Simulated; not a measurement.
# Cu2Lu2As4, a composed functional: a self-consistent calculation at fixed positions

Program: an electronic-structure code (development build), plane waves with its own PAW datasets. The cell is a known structure type with other elements put in, at an estimated volume. It was generated, and needn't be a real material.

## Input

Lengths are in Å, energies in eV and positions fractional. Keys for the starting density, mixing and convergence are left out.

```yaml
crystal:
  lattice:
    - [3.812379, 0.0, 0.0]
    - [0.0, 3.812379, 0.0]
    - [0.0, 0.0, 9.667883]
  atoms:
    - { symbol: Cu, position: [0.75, 0.25, 0.5] }
    - { symbol: Cu, position: [0.25, 0.75, 0.5] }
    - { symbol: Lu, position: [0.25, 0.25, 0.23624] }
    - { symbol: Lu, position: [0.75, 0.75, 0.76376] }
    - { symbol: As, position: [0.75, 0.25, 0.0] }
    - { symbol: As, position: [0.25, 0.75, 0.0] }
    - { symbol: As, position: [0.75, 0.75, 0.33484] }
    - { symbol: As, position: [0.25, 0.25, 0.66516] }
kpoints:
  mp_grid: { grid: [5, 5, 2], shift: [0.0, 0.0, 0.0] }
magnetization:
  spin_polarized: false
scf:
  occupations: { method: fermi_dirac, width: 0.0467 }
  lower_state_search: "off"
hamiltonian:
  pseudopotentials: { kind: paw }
  xc: { exchange: { pbe: 0.44, b88: 0.56 }, correlation: pbe }
basis:
  ecutwfc: 420
```

## Result

- Free energy: -62217.9949 eV per cell, -7777.2494 eV per atom (its zero depends on the PAW datasets)
- Energy extrapolated to zero smearing: -62217.9856 eV per cell
- Valence electrons: 148
- k-points at the start of the run: 12
- Spin: not polarised

Electrons near each atom are the smooth valence density's integral over a sphere (radii in Å: Cu 1.40, Lu 1.40, As 1.40). The spheres may overlap, only waves up to 11 Å⁻¹ are summed, and the values aren't ionic charges.

| Atom | Electrons |
|---|---|
| Cu 1 | 18.81 |
| Cu 2 | 18.81 |
| Lu 3 | 22.97 |
| Lu 4 | 22.97 |
| As 5 | 14.18 |
| As 6 | 14.18 |
| As 7 | 14.37 |
| As 8 | 14.37 |

Long-wave Fourier components of the smooth valence density, as its integral over the cell times exp(-iG·r), in electrons:

| h k l | d, Å | Re | Im |
|---|---|---|---|
| 0 0 1 | 9.668 | -18.7 | 0.00 |
| 0 0 2 | 4.834 | 5.29 | 0.00 |
| 0 1 1 | 3.547 | -18.1 | 0.00 |
| 0 1 -1 | 3.547 | 18.1 | 0.00 |
| 1 0 1 | 3.547 | -18.1 | 0.00 |
| 1 0 -1 | 3.547 | 18.1 | 0.00 |
| 0 0 3 | 3.223 | 2.77 | 0.00 |
| 0 1 2 | 2.993 | -23.5 | 0.00 |
| 0 1 -2 | 2.993 | 23.5 | 0.00 |
| 1 0 2 | 2.993 | -23.5 | 0.00 |
| 1 0 -2 | 2.993 | 23.5 | 0.00 |
| 1 1 0 | 2.696 | -4.41 | 0.00 |
| 1 -1 0 | 2.696 | 4.41 | 0.00 |
| 1 1 1 | 2.597 | -2.41 | 0.00 |

This state isn't known to be the ground state.
